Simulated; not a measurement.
# K2NaAlF6, PBE: a self-consistent calculation at fixed positions

Program: an electronic-structure code (development build), plane waves with its own PAW datasets. The cell is strained, with displaced atoms. It was generated, and needn't be a real material.

## Input

Lengths are in Å, energies in eV and positions fractional. Keys for the starting density, mixing and convergence are left out.

```yaml
crystal:
  lattice:
    - [0.02656, 4.064271, 3.842599]
    - [3.988763, 0.010294, 3.858865]
    - [3.994577, 4.086351, 0.00448]
  atoms:
    - { symbol: K, position: [0.233427, 0.273766, 0.256433] }
    - { symbol: K, position: [0.749262, 0.776676, 0.772269] }
    - { symbol: Na, position: [0.402305, 0.498397, 0.541185] }
    - { symbol: Al, position: [0.034273, 0.03173, 0.964228] }
    - { symbol: F, position: [0.73096, 0.206065, 0.277464] }
    - { symbol: F, position: [0.227615, 0.795589, 0.209344] }
    - { symbol: F, position: [0.247557, 0.792002, 0.760834] }
    - { symbol: F, position: [0.782174, 0.246681, 0.76308] }
    - { symbol: F, position: [0.203033, 0.24065, 0.788145] }
    - { symbol: F, position: [0.78254, 0.820005, 0.210593] }
kpoints:
  mp_grid: { grid: [4, 4, 4], shift: [0.5, 0.0, 0.0] }
magnetization:
  spin_polarized: false
scf:
  occupations: { method: fermi_dirac }
  lower_state_search: "off"
hamiltonian:
  pseudopotentials: { kind: paw }
  xc: pbe
basis:
  ecutwfc: 420
```

## Result

- Free energy: -9961.4582 eV per cell, -996.1458 eV per atom (its zero depends on the PAW datasets)
- Energy extrapolated to zero smearing: -9961.4582 eV per cell
- Valence electrons: 72
- k-points at the start of the run: 32
- Spin: not polarised

Electrons near each atom are the smooth valence density's integral over a sphere (radii in Å: K 1.40, Na 1.40, Al 1.40, F 0.96). The spheres may overlap, only waves up to 11 Å⁻¹ are summed, and the values aren't ionic charges.

| Atom | Electrons |
|---|---|
| K 1 | 7.87 |
| K 2 | 7.88 |
| Na 3 | 9.16 |
| Al 4 | 6.42 |
| F 5 | 6.75 |
| F 6 | 6.80 |
| F 7 | 6.80 |
| F 8 | 6.77 |
| F 9 | 6.97 |
| F 10 | 6.79 |

Long-wave Fourier components of the smooth valence density, as the integral over the cell of the density times exp(-iG·r), in electrons:

| h k l | d, Å | Re | Im |
|---|---|---|---|
| 1 1 1 | 4.591 | 1.72 | -3.39 |
| 0 0 1 | 4.584 | -0.92 | 2.31 |
| 0 1 0 | 4.576 | 2.23 | -1.14 |
| 1 0 0 | 4.551 | 0.32 | -4.40 |
| 1 0 1 | 4.070 | 8.60 | 2.32 |
| 0 1 1 | 3.978 | 8.57 | -0.18 |
| 1 1 0 | 3.848 | 7.72 | 5.57 |
| 1 1 2 | 2.857 | 6.21 | -1.76 |
| 1 -1 0 | 2.834 | 4.94 | 6.52 |
| 0 1 -1 | 2.800 | 6.91 | 6.24 |
| 2 1 1 | 2.792 | 4.01 | 6.12 |
| 1 2 1 | 2.773 | 7.48 | 0.23 |
| 1 0 -1 | 2.759 | 4.48 | 2.51 |
| 1 0 2 | 2.442 | -10.0 | -0.78 |

This state isn't known to be the ground state.
